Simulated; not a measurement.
# BrB, r2SCAN: a self-consistent calculation at fixed positions

Program: an electronic-structure code (development build), plane waves with its own PAW datasets. The cell is a known structure type with other elements put in, at an estimated volume. It was generated, and needn't be a real material.

## Input

Lengths are in Å, energies in eV and positions fractional. Keys for the starting density, mixing and convergence are left out.

```yaml
crystal:
  lattice:
    - [0.0, 2.58871, 2.58871]
    - [2.58871, 0.0, 2.58871]
    - [2.58871, 2.58871, 0.0]
  atoms:
    - { symbol: Br, position: [0.0, 0.0, 0.0] }
    - { symbol: B, position: [0.5, 0.5, 0.5] }
kpoints:
  mp_grid: { grid: [6, 6, 6], shift: [0.0, 0.0, 0.0] }
magnetization:
  spin_polarized: false
scf:
  occupations: { method: fermi_dirac }
  lower_state_search: "off"
hamiltonian:
  pseudopotentials: { kind: paw }
  xc: r2scan
basis:
  ecutwfc: 500
```

## Result

- Free energy: -2946.2061 eV per cell, -1473.1031 eV per atom (its zero depends on the PAW datasets)
- Energy extrapolated to zero smearing: -2946.2027 eV per cell
- Valence electrons: 10
- k-points at the start of the run: 16
- Spin: not polarised

Electrons near each atom are the smooth valence density's integral over a sphere (radii in Å: Br 1.40, B 1.15). The spheres may overlap, only waves up to 11 Å⁻¹ are summed, and the values aren't ionic charges.

| Atom | Electrons |
|---|---|
| Br 1 | 6.07 |
| B 2 | 2.11 |

Long-wave Fourier components of the smooth valence density, as its integral over the cell times exp(-iG·r), in electrons:

| h k l | d, Å | Re | Im |
|---|---|---|---|
| 0 0 1 | 2.989 | 1.60 | 0.00 |
| 0 1 0 | 2.989 | 1.60 | 0.00 |
| 1 0 0 | 2.989 | 1.60 | 0.00 |
| 1 1 1 | 2.989 | 1.60 | 0.00 |
| 0 1 1 | 2.589 | 2.92 | 0.00 |
| 1 0 1 | 2.589 | 2.92 | 0.00 |
| 1 1 0 | 2.589 | 2.92 | 0.00 |
| 0 1 -1 | 1.831 | 0.64 | 0.00 |
| 1 0 -1 | 1.831 | 0.64 | 0.00 |
| 1 1 2 | 1.831 | 0.64 | 0.00 |
| 1 2 1 | 1.831 | 0.64 | 0.00 |
| 1 -1 0 | 1.831 | 0.64 | 0.00 |
| 2 1 1 | 1.831 | 0.64 | 0.00 |
| 0 1 2 | 1.561 | -0.11 | 0.00 |

This state isn't known to be the ground state.
